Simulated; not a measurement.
# K4Cl4, r2SCAN: a self-consistent calculation at fixed positions

Program: an electronic-structure code (development build), plane waves with its own PAW datasets. The cell is a known structure type with other elements put in, then strained and with its atoms displaced. It was generated, and needn't be a real material.

## Input

Lengths are in Å, energies in eV and positions fractional. Keys for the starting density, mixing and convergence are left out.

```yaml
crystal:
  lattice:
    - [7.701265, 0.022293, -0.129139]
    - [0.012945, 4.473237, 0.078868]
    - [-0.133141, 0.140025, 7.692299]
  atoms:
    - { symbol: K, position: [0.060378, 0.751279, 0.991616] }
    - { symbol: K, position: [0.582858, 0.248002, 0.983131] }
    - { symbol: K, position: [0.923387, 0.241942, 0.508189] }
    - { symbol: K, position: [0.417306, 0.739766, 0.483532] }
    - { symbol: Cl, position: [0.258957, 0.269094, 0.711596] }
    - { symbol: Cl, position: [0.741679, 0.745828, 0.744857] }
    - { symbol: Cl, position: [0.752176, 0.735548, 0.237952] }
    - { symbol: Cl, position: [0.240939, 0.261479, 0.244351] }
kpoints:
  mp_grid: { grid: [3, 4, 3], shift: [0.5, 0.5, 0.5] }
magnetization:
  spin_polarized: false
scf:
  occupations: { method: fermi_dirac }
  lower_state_search: "off"
hamiltonian:
  pseudopotentials: { kind: paw }
  xc: r2scan
basis:
  ecutwfc: 500
```

## Result

- Free energy: -10521.4171 eV per cell, -1315.1771 eV per atom (its zero depends on the PAW datasets)
- Energy extrapolated to zero smearing: -10521.4171 eV per cell
- Valence electrons: 64
- k-points at the start of the run: 18
- Spin: not polarised

Electrons near each atom are the smooth valence density's integral over a sphere (radii in Å: K 1.40, Cl 1.28). The spheres may overlap, only waves up to 11 Å⁻¹ are summed, and the values aren't ionic charges.

| Atom | Electrons |
|---|---|
| K 1 | 7.81 |
| K 2 | 7.81 |
| K 3 | 7.82 |
| K 4 | 7.83 |
| Cl 5 | 6.24 |
| Cl 6 | 6.24 |
| Cl 7 | 6.23 |
| Cl 8 | 6.22 |

Long-wave Fourier components of the smooth valence density, as its integral over the cell times exp(-iG·r), in electrons:

| h k l | d, Å | Re | Im |
|---|---|---|---|
| 1 0 0 | 7.698 | 0.37 | 0.73 |
| 0 0 1 | 7.685 | -1.06 | 0.64 |
| 1 0 -1 | 5.534 | 1.36 | 3.00 |
| 1 0 1 | 5.348 | -0.52 | 2.17 |
| 0 1 0 | 4.471 | -1.62 | 0.03 |
| 0 1 1 | 3.926 | 1.39 | 1.41 |
| 1 1 0 | 3.877 | -7.40 | 0.81 |
| 1 -1 0 | 3.855 | 8.54 | 0.63 |
| 2 0 0 | 3.849 | -4.99 | 0.43 |
| 0 0 2 | 3.843 | 5.47 | -1.05 |
| 0 1 -1 | 3.805 | -0.77 | 1.05 |
| 1 -1 -1 | 3.514 | -1.55 | -20.4 |
| 2 0 -1 | 3.490 | 0.93 | -19.1 |
| 1 0 -2 | 3.486 | 1.64 | 2.01 |

This state isn't known to be the ground state.
